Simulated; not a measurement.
# Cl6Er2, r2SCAN +U: a self-consistent calculation at fixed positions

Program: an electronic-structure code (development build), plane waves with its own PAW datasets. The cell is a known structure type with other elements put in, then strained and with its atoms displaced. It was generated, and needn't be a real material.

## Input

Lengths are in Å, energies in eV and positions fractional. Keys for the starting density, mixing and convergence are left out.

```yaml
crystal:
  lattice:
    - [6.353213, 0.084768, 0.045816]
    - [3.245638, 5.478413, 0.066547]
    - [3.227307, 1.900904, 5.943314]
  symmetry: { detect: false, time_reversal: true }
  atoms:
    - { symbol: Cl, position: [0.102547, 0.924051, 0.760998] }
    - { symbol: Cl, position: [0.906028, 0.085085, 0.233396] }
    - { symbol: Cl, position: [0.262269, 0.421593, 0.248755] }
    - { symbol: Cl, position: [0.711336, 0.605352, 0.769383] }
    - { symbol: Er, position: [0.330276, 0.783309, 0.027992] }
    - { symbol: Er, position: [0.64685, 0.179764, 0.983725] }
    - { symbol: Cl, position: [0.582353, 0.727038, 0.26742] }
    - { symbol: Cl, position: [0.39256, 0.235464, 0.760601] }
kpoints:
  mp_grid: { grid: [4, 4, 3], shift: [0.0, 0.5, 0.5] }
magnetization:
  spin_polarized: false
scf:
  occupations: { method: cold, width: 0.1701 }
hamiltonian:
  pseudopotentials: { kind: paw }
  xc: r2scan
  hubbard:
    projectors: all-electron-ortho-atomic
    sites: [{ species: Er, l: f, u_eff: 6.95 }]
basis:
  ecutwfc: 500
```

## Result

- Free energy: -30706.7238 eV per cell, -3838.3405 eV per atom (its zero depends on the PAW datasets)
- Energy extrapolated to zero smearing: -30706.7170 eV per cell
- Valence electrons: 86
- k-points at the start of the run: 24
- Spin: not polarised

Electrons near each atom are the smooth valence density's integral over a sphere (radii in Å: Cl 1.28, Er 1.40). The spheres may overlap, only waves up to 11 Å⁻¹ are summed, and the values aren't ionic charges.

| Atom | Electrons |
|---|---|
| Cl 1 | 6.31 |
| Cl 2 | 6.27 |
| Cl 3 | 6.44 |
| Cl 4 | 6.36 |
| Er 5 | 20.36 |
| Er 6 | 20.03 |
| Cl 7 | 6.23 |
| Cl 8 | 6.26 |

Eigenvalues of the Hubbard occupation matrices (for one spin):

- Er 5 4f: 0.01 0.62 1.00 1.00 1.00 1.00 1.00
- Er 6 4f: 0.01 0.70 1.00 1.00 1.00 1.00 1.00

Long-wave Fourier components of the smooth valence density, as its integral over the cell times exp(-iG·r), in electrons:

| h k l | d, Å | Re | Im |
|---|---|---|---|
| 0 0 1 | 5.905 | 39.4 | -1.40 |
| 1 1 1 | 5.321 | 21.4 | 1.08 |
| 1 0 0 | 5.182 | -21.9 | -2.57 |
| 0 1 0 | 5.173 | 11.9 | 1.89 |
| 0 1 1 | 4.665 | 15.9 | 2.52 |
| 1 1 0 | 4.663 | 22.4 | 2.41 |
| 1 0 1 | 4.629 | -20.7 | -1.23 |
| 1 1 2 | 3.492 | 13.1 | 1.12 |
| 1 0 -1 | 3.427 | -13.8 | -0.86 |
| 0 1 -1 | 3.407 | 6.14 | -1.18 |
| 1 2 1 | 3.183 | 18.4 | 7.55 |
| 2 1 1 | 3.176 | -18.5 | -6.38 |
| 1 -1 0 | 3.112 | -16.2 | 1.95 |
| 0 1 2 | 2.989 | 14.8 | -0.39 |

This state isn't known to be the ground state.
